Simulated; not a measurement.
# Os6Sc2, PBE: a self-consistent calculation at fixed positions

Program: an electronic-structure code (development build), plane waves with its own PAW datasets. The cell is a known structure type with other elements put in, at an estimated volume. It was generated, and needn't be a real material.

## Input

Lengths are in Å, energies in eV and positions fractional. Keys for the starting density, mixing and convergence are left out.

```yaml
crystal:
  lattice:
    - [5.515146, 0.0, 0.0]
    - [-2.757573, 4.776262, 0.0]
    - [0.0, 0.0, 4.50473]
  atoms:
    - { symbol: Os, position: [0.839, 0.678, 0.25], spin: 2.0 }
    - { symbol: Os, position: [0.161, 0.839, 0.75], spin: 2.0 }
    - { symbol: Os, position: [0.322, 0.161, 0.25], spin: 2.0 }
    - { symbol: Os, position: [0.161, 0.322, 0.75], spin: 2.0 }
    - { symbol: Os, position: [0.839, 0.161, 0.25], spin: 2.0 }
    - { symbol: Os, position: [0.678, 0.839, 0.75], spin: 2.0 }
    - { symbol: Sc, position: [0.3333, 0.6667, 0.25] }
    - { symbol: Sc, position: [0.6666, 0.3333, 0.75] }
kpoints:
  mp_grid: { grid: [4, 4, 4], shift: [0.0, 0.0, 0.0] }
magnetization:
  spin_polarized: true
scf:
  occupations: { method: cold, width: 0.0694 }
hamiltonian:
  pseudopotentials: { kind: paw }
  xc: pbe
basis:
  ecutwfc: 420
```

## Result

- Free energy: -72577.7433 eV per cell, -9072.2179 eV per atom (its zero depends on the PAW datasets)
- Energy extrapolated to zero smearing: -72577.7454 eV per cell
- Valence electrons: 118
- k-points at the start of the run: 21
- Spin: collinear, with every site's spin moment under 0.01 μB

Electrons near each atom are the smooth valence density's integral over a sphere (radii in Å: Os 1.40, Sc 1.40). The spheres may overlap, only waves up to 11 Å⁻¹ are summed, and the values aren't ionic charges.

| Atom | Electrons |
|---|---|
| Os 1 | 15.06 |
| Os 2 | 15.06 |
| Os 3 | 15.06 |
| Os 4 | 15.06 |
| Os 5 | 15.06 |
| Os 6 | 15.06 |
| Sc 7 | 10.22 |
| Sc 8 | 10.22 |

Long-wave Fourier components of the smooth valence density, as its integral over the cell times exp(-iG·r), in electrons:

| h k l | d, Å | Re | Im |
|---|---|---|---|
| 0 1 0 | 4.776 | 7.07 | 0.00 |
| 1 0 0 | 4.776 | 7.07 | 0.00 |
| 1 -1 0 | 4.776 | 7.07 | 0.00 |
| 0 1 1 | 3.277 | -3.77 | 0.00 |
| 0 1 -1 | 3.277 | 3.77 | 0.00 |
| 1 0 1 | 3.277 | 3.77 | 0.00 |
| 1 0 -1 | 3.277 | -3.77 | 0.00 |
| 1 -1 1 | 3.277 | -3.77 | 0.00 |
| 1 -1 -1 | 3.277 | 3.77 | 0.00 |
| 1 1 0 | 2.758 | -4.48 | 0.00 |
| 1 -2 0 | 2.758 | -4.48 | 0.00 |
| 2 -1 0 | 2.758 | -4.48 | 0.01 |
| 0 2 0 | 2.388 | -25.4 | 0.00 |
| 2 0 0 | 2.388 | -25.4 | 0.00 |

This state isn't known to be the ground state.
